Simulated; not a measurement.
# SeO2Yb2, r2SCAN +U with spin-orbit coupling: a self-consistent calculation at fixed positions

Program: an electronic-structure code (development build), plane waves with its own PAW datasets. The cell matches entry 2310838 of the Crystallography Open Database, at 1.008 times its volume per atom.

## Input

Lengths are in Å, energies in eV and positions fractional. Keys for the starting density, mixing and convergence are left out.

```yaml
crystal:
  lattice:
    - [1.885665, 3.266065, 0.0]
    - [-1.885665, 3.266065, 0.0]
    - [0.0, 0.0, 6.715393]
  atoms:
    - { symbol: Se, position: [0.0, 0.0, 0.0] }
    - { symbol: O, position: [0.3333, 0.3334, 0.62] }
    - { symbol: O, position: [0.6667, 0.6666, 0.38] }
    - { symbol: Yb, position: [0.3333, 0.3334, 0.29] }
    - { symbol: Yb, position: [0.6667, 0.6666, 0.71] }
kpoints:
  mp_grid: { grid: [6, 6, 3], shift: [0.0, 0.0, 0.0] }
magnetization:
  noncollinear: true
  spin_orbit: true
scf:
  occupations: { method: fermi_dirac }
hamiltonian:
  pseudopotentials: { kind: paw_fr }
  xc: r2scan
  hubbard:
    projectors: all-electron-ortho-atomic
    sites: [{ species: Yb, l: f, u_eff: 2.12 }]
basis:
  ecutwfc: 500
```

## Result

- Free energy: -34184.2067 eV per cell, -6836.8413 eV per atom (its zero depends on the PAW datasets)
- Energy extrapolated to zero smearing: -34184.0702 eV per cell
- Valence electrons: 76
- k-points at the start of the run: 56 (the crystal's symmetry wasn't imposed)
- Spin: spinor wavefunctions, with every site's spin moment under 0.01 μB

Electrons near each atom are the smooth valence density's integral over a sphere (radii in Å: Se 1.40, O 0.95, Yb 1.40). The spheres may overlap, only waves up to 11 Å⁻¹ are summed, and the values aren't ionic charges.

| Atom | Electrons |
|---|---|
| Se 1 | 15.21 |
| O 2 | 5.75 |
| O 3 | 5.75 |
| Yb 4 | 22.12 |
| Yb 5 | 22.12 |

Eigenvalues of the Hubbard occupation matrices (spin and orbital together):

- Yb 4 4f: 0.67 0.67 0.99 0.99 0.99 0.99 0.99 0.99 1.00 1.00 1.00 1.00 1.00 1.00
- Yb 5 4f: 0.67 0.67 0.99 0.99 0.99 0.99 0.99 0.99 1.00 1.00 1.00 1.00 1.00 1.00

Long-wave Fourier components of the smooth valence density, as the integral over the cell of the density times exp(-iG·r), in electrons:

| h k l | d, Å | Re | Im |
|---|---|---|---|
| 0 0 1 | 6.715 | -4.48 | 0.00 |
| 0 0 2 | 3.358 | -18.2 | 0.00 |
| 1 0 0 | 3.266 | -10.5 | 0.00 |
| 0 1 0 | 3.266 | -10.5 | 0.00 |
| 1 1 0 | 3.266 | -10.5 | 0.00 |
| 0 1 1 | 2.937 | -3.58 | 0.00 |
| 0 1 -1 | 2.937 | 39.9 | 0.00 |
| 1 0 1 | 2.937 | -3.60 | 0.00 |
| 1 0 -1 | 2.937 | 39.9 | 0.00 |
| 1 1 1 | 2.937 | 39.9 | 0.00 |
| 1 1 -1 | 2.937 | -3.60 | 0.00 |
| 0 1 2 | 2.341 | 25.9 | 0.00 |
| 0 1 -2 | 2.341 | 15.8 | 0.00 |
| 1 0 2 | 2.341 | 25.9 | 0.00 |

A later search on this cell and these settings reached a state 248 meV per atom lower, so the state above isn't the ground state.
